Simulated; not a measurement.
# Nb6PTi, a composed functional +U: a self-consistent calculation at fixed positions

Program: an electronic-structure code (development build), plane waves with its own PAW datasets. The cell is a stack of two films. It was generated, and needn't be a real material.

## Input

Lengths are in Å, energies in eV and positions fractional. Keys for the starting density, mixing and convergence are left out.

```yaml
crystal:
  lattice:
    - [3.069621, -0.085492, -0.053546]
    - [0.400731, 2.914802, 0.078474]
    - [-0.277967, 0.469138, 16.14456]
  atoms:
    - { symbol: Nb, position: [0.123541, 0.83026, 0.065372] }
    - { symbol: Nb, position: [0.603274, 0.344239, 0.192852] }
    - { symbol: Nb, position: [0.109753, 0.835438, 0.325407] }
    - { symbol: Nb, position: [0.61465, 0.342109, 0.453008] }
    - { symbol: Nb, position: [0.124947, 0.843455, 0.583595] }
    - { symbol: Nb, position: [0.621234, 0.350658, 0.713023] }
    - { symbol: P, position: [0.024243, 0.308652, 0.848103] }
    - { symbol: Ti, position: [0.520496, 0.797292, 0.911568] }
kpoints:
  mp_grid: { grid: [6, 6, 2], shift: [0.0, 0.5, 0.5] }
magnetization:
  spin_polarized: false
scf:
  occupations: { method: fermi_dirac }
  lower_state_search: "off"
hamiltonian:
  pseudopotentials: { kind: paw }
  xc:
    exchange: { pbe: { weight: 1.0, kappa: 1.187, mu: 0.1548 } }
    correlation: pbesol
  hubbard:
    projectors: all-electron-ortho-atomic
    sites:
      - { species: Nb, l: d, u_eff: 3.25 }
      - { species: Ti, l: d, u_eff: 3.13 }
basis:
  ecutwfc: 420
```

## Result

- Free energy: -30320.8438 eV per cell, -3790.1055 eV per atom (its zero depends on the PAW datasets)
- Energy extrapolated to zero smearing: -30320.6810 eV per cell
- Valence electrons: 95
- k-points at the start of the run: 36
- Spin: not polarised

Electrons near each atom are the smooth valence density's integral over a sphere (radii in Å: Nb 1.40, P 1.39, Ti 1.40). The spheres may overlap, only waves up to 11 Å⁻¹ are summed, and the values aren't ionic charges.

| Atom | Electrons |
|---|---|
| Nb 1 | 11.35 |
| Nb 2 | 11.41 |
| Nb 3 | 11.41 |
| Nb 4 | 11.43 |
| Nb 5 | 11.41 |
| Nb 6 | 11.37 |
| P 7 | 5.20 |
| Ti 8 | 11.43 |

Eigenvalues of the Hubbard occupation matrices (for one spin):

- Nb 1 4d: 0.33 0.37 0.44 0.50 0.54
- Nb 2 4d: 0.31 0.38 0.39 0.50 0.56
- Nb 3 4d: 0.33 0.39 0.41 0.47 0.54
- Nb 4 4d: 0.33 0.39 0.43 0.47 0.55
- Nb 5 4d: 0.32 0.38 0.41 0.48 0.56
- Nb 6 4d: 0.34 0.37 0.40 0.49 0.55
- Ti 8 3d: 0.20 0.29 0.32 0.34 0.39

Long-wave Fourier components of the smooth valence density, as its integral over the cell times exp(-iG·r), in electrons:

| h k l | d, Å | Re | Im |
|---|---|---|---|
| 0 0 1 | 16.117 | -2.94 | -3.06 |
| 0 0 2 | 8.059 | 0.85 | -1.70 |
| 0 0 3 | 5.372 | 0.22 | 2.06 |
| 0 0 4 | 4.029 | -5.87 | 4.48 |
| 0 0 5 | 3.223 | -9.65 | 0.20 |
| 1 0 0 | 3.051 | -5.97 | 0.02 |
| 1 0 -1 | 3.020 | -0.10 | 3.17 |
| 1 0 1 | 2.975 | -6.06 | -6.15 |
| 0 1 0 | 2.921 | 0.49 | 5.87 |
| 0 1 1 | 2.904 | 3.36 | 6.26 |
| 1 0 -2 | 2.893 | 5.17 | -0.68 |
| 0 1 -1 | 2.846 | 1.99 | 8.31 |
| 1 0 2 | 2.815 | 0.44 | -10.8 |
| 0 1 2 | 2.798 | 2.94 | 11.3 |

This state isn't known to be the ground state.
